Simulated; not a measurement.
# BaCl2O8Zr, a composed functional: a self-consistent calculation at fixed positions

Program: an electronic-structure code (development build), plane waves with its own PAW datasets. The cell is a known structure type with other elements put in, at an estimated volume. It was generated, and needn't be a real material.

## Input

Lengths are in Å, energies in eV and positions fractional. Keys for the starting density, mixing and convergence are left out.

```yaml
crystal:
  lattice:
    - [5.383661, 0.0, 0.0]
    - [-2.691831, 4.662388, 0.0]
    - [0.0, 0.0, 8.070071]
  atoms:
    - { symbol: Ba, position: [0.0, 0.0, 0.0] }
    - { symbol: Cl, position: [0.3333, 0.6667, 0.732] }
    - { symbol: Cl, position: [0.6667, 0.3333, 0.268] }
    - { symbol: O, position: [0.3333, 0.6667, 0.9298] }
    - { symbol: O, position: [0.6667, 0.3333, 0.0702] }
    - { symbol: Zr, position: [0.0, 0.0, 0.5] }
    - { symbol: O, position: [0.1745, 0.349, 0.6655] }
    - { symbol: O, position: [0.651, 0.8255, 0.6655] }
    - { symbol: O, position: [0.1745, 0.8255, 0.6655] }
    - { symbol: O, position: [0.349, 0.1745, 0.3345] }
    - { symbol: O, position: [0.8255, 0.651, 0.3345] }
    - { symbol: O, position: [0.8255, 0.1745, 0.3345] }
kpoints:
  mp_grid: { grid: [4, 4, 3], shift: [0.0, 0.0, 0.5] }
magnetization:
  spin_polarized: false
scf:
  occupations: { method: fermi_dirac, width: 0.0266 }
  lower_state_search: "off"
hamiltonian:
  pseudopotentials: { kind: paw }
  xc: { exchange: r2scan, correlation: pbe }
basis:
  ecutwfc: 500
```

## Result

- Free energy: -16857.8361 eV per cell, -1404.8197 eV per atom (its zero depends on the PAW datasets)
- Energy extrapolated to zero smearing: -16857.8327 eV per cell
- Valence electrons: 84
- k-points at the start of the run: 17
- Spin: not polarised

Electrons near each atom are the smooth valence density's integral over a sphere (radii in Å: Ba 1.40, Cl 1.28, O 0.95, Zr 1.40). The spheres may overlap, only waves up to 11 Å⁻¹ are summed, and the values aren't ionic charges.

| Atom | Electrons |
|---|---|
| Ba 1 | 7.24 |
| Cl 2 | 8.78 |
| Cl 3 | 8.78 |
| O 4 | 5.77 |
| O 5 | 5.77 |
| Zr 6 | 10.34 |
| O 7 | 5.90 |
| O 8 | 5.90 |
| O 9 | 5.90 |
| O 10 | 5.90 |
| O 11 | 5.90 |
| O 12 | 5.90 |

Long-wave Fourier components of the smooth valence density, as its integral over the cell times exp(-iG·r), in electrons:

| h k l | d, Å | Re | Im |
|---|---|---|---|
| 0 0 1 | 8.070 | -10.8 | 0.00 |
| 1 -1 0 | 4.662 | 7.76 | 0.00 |
| 1 0 0 | 4.662 | 7.77 | 0.00 |
| 0 1 0 | 4.662 | 7.77 | 0.00 |
| 1 -1 1 | 4.037 | -28.3 | 0.00 |
| 1 -1 -1 | 4.037 | 11.3 | 0.00 |
| 1 0 1 | 4.037 | 11.3 | 0.00 |
| 1 0 -1 | 4.037 | -28.3 | 0.00 |
| 0 1 1 | 4.037 | -28.3 | 0.00 |
| 0 1 -1 | 4.037 | 11.3 | 0.00 |
| 0 0 2 | 4.035 | -4.13 | 0.00 |
| 1 -1 2 | 3.051 | 10.8 | 0.00 |
| 1 -1 -2 | 3.051 | 5.32 | 0.00 |
| 0 1 2 | 3.051 | 10.8 | 0.00 |

This state isn't known to be the ground state.
